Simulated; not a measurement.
# In4As4Ca2, LDA: a self-consistent calculation at fixed positions

Program: an electronic-structure code (development build), plane waves with its own PAW datasets. The cell is strained, with displaced atoms. It was generated, and needn't be a real material.

## Input

Lengths are in Å, energies in eV and positions fractional. Keys for the starting density, mixing and convergence are left out.

```yaml
crystal:
  lattice:
    - [4.097611, 0.017147, 0.020823]
    - [-2.033956, 3.629655, 0.056045]
    - [0.088979, 0.327912, 18.144624]
  atoms:
    - { symbol: In, position: [0.353785, 0.614949, 0.174821] }
    - { symbol: In, position: [0.688693, 0.37277, 0.672507] }
    - { symbol: In, position: [0.29839, 0.676819, 0.315229] }
    - { symbol: In, position: [0.675495, 0.431671, 0.825947] }
    - { symbol: As, position: [0.353964, 0.676465, 0.604537] }
    - { symbol: As, position: [0.603956, 0.266642, 0.102609] }
    - { symbol: As, position: [0.393622, 0.697062, 0.881609] }
    - { symbol: As, position: [0.713569, 0.359304, 0.407424] }
    - { symbol: Ca, position: [0.024998, 0.057784, 0.997143] }
    - { symbol: Ca, position: [0.114188, 0.024827, 0.496108] }
kpoints:
  mp_grid: { grid: [5, 5, 1], shift: [0.5, 0.5, 0.0] }
magnetization:
  spin_polarized: false
scf:
  occupations: { method: fermi_dirac }
  lower_state_search: "off"
hamiltonian:
  pseudopotentials: { kind: paw }
  xc: lda
basis:
  ecutwfc: 420
```

## Result

- Free energy: -44472.2984 eV per cell, -4447.2298 eV per atom (its zero depends on the PAW datasets)
- Energy extrapolated to zero smearing: -44472.2788 eV per cell
- Valence electrons: 132
- k-points at the start of the run: 13
- Spin: not polarised

Electrons near each atom are the smooth valence density's integral over a sphere (radii in Å: In 1.40, As 1.40, Ca 1.40). The spheres may overlap, only waves up to 11 Å⁻¹ are summed, and the values aren't ionic charges.

| Atom | Electrons |
|---|---|
| In 1 | 11.56 |
| In 2 | 11.52 |
| In 3 | 11.45 |
| In 4 | 11.72 |
| As 5 | 14.15 |
| As 6 | 14.15 |
| As 7 | 14.36 |
| As 8 | 14.08 |
| Ca 9 | 8.41 |
| Ca 10 | 8.51 |

Long-wave Fourier components of the smooth valence density, as its integral over the cell times exp(-iG·r), in electrons:

| h k l | d, Å | Re | Im |
|---|---|---|---|
| 0 0 1 | 18.135 | -0.79 | 1.54 |
| 0 0 2 | 9.068 | 3.62 | -0.50 |
| 0 0 3 | 6.045 | -5.93 | -0.40 |
| 0 0 4 | 4.534 | -38.2 | -0.96 |
| 0 1 0 | 3.636 | -29.3 | 1.20 |
| 0 0 5 | 3.627 | 0.16 | -12.4 |
| 0 1 1 | 3.591 | -0.21 | -6.39 |
| 1 0 0 | 3.582 | -31.1 | -2.73 |
| 1 -1 0 | 3.558 | -19.7 | -1.77 |
| 0 1 -1 | 3.541 | 7.59 | 1.64 |
| 1 0 1 | 3.532 | -13.6 | -1.28 |
| 1 -1 -1 | 3.497 | 3.32 | 0.40 |
| 1 0 -1 | 3.497 | 1.13 | 4.01 |
| 1 -1 1 | 3.485 | 10.5 | 10.6 |

This state isn't known to be the ground state.
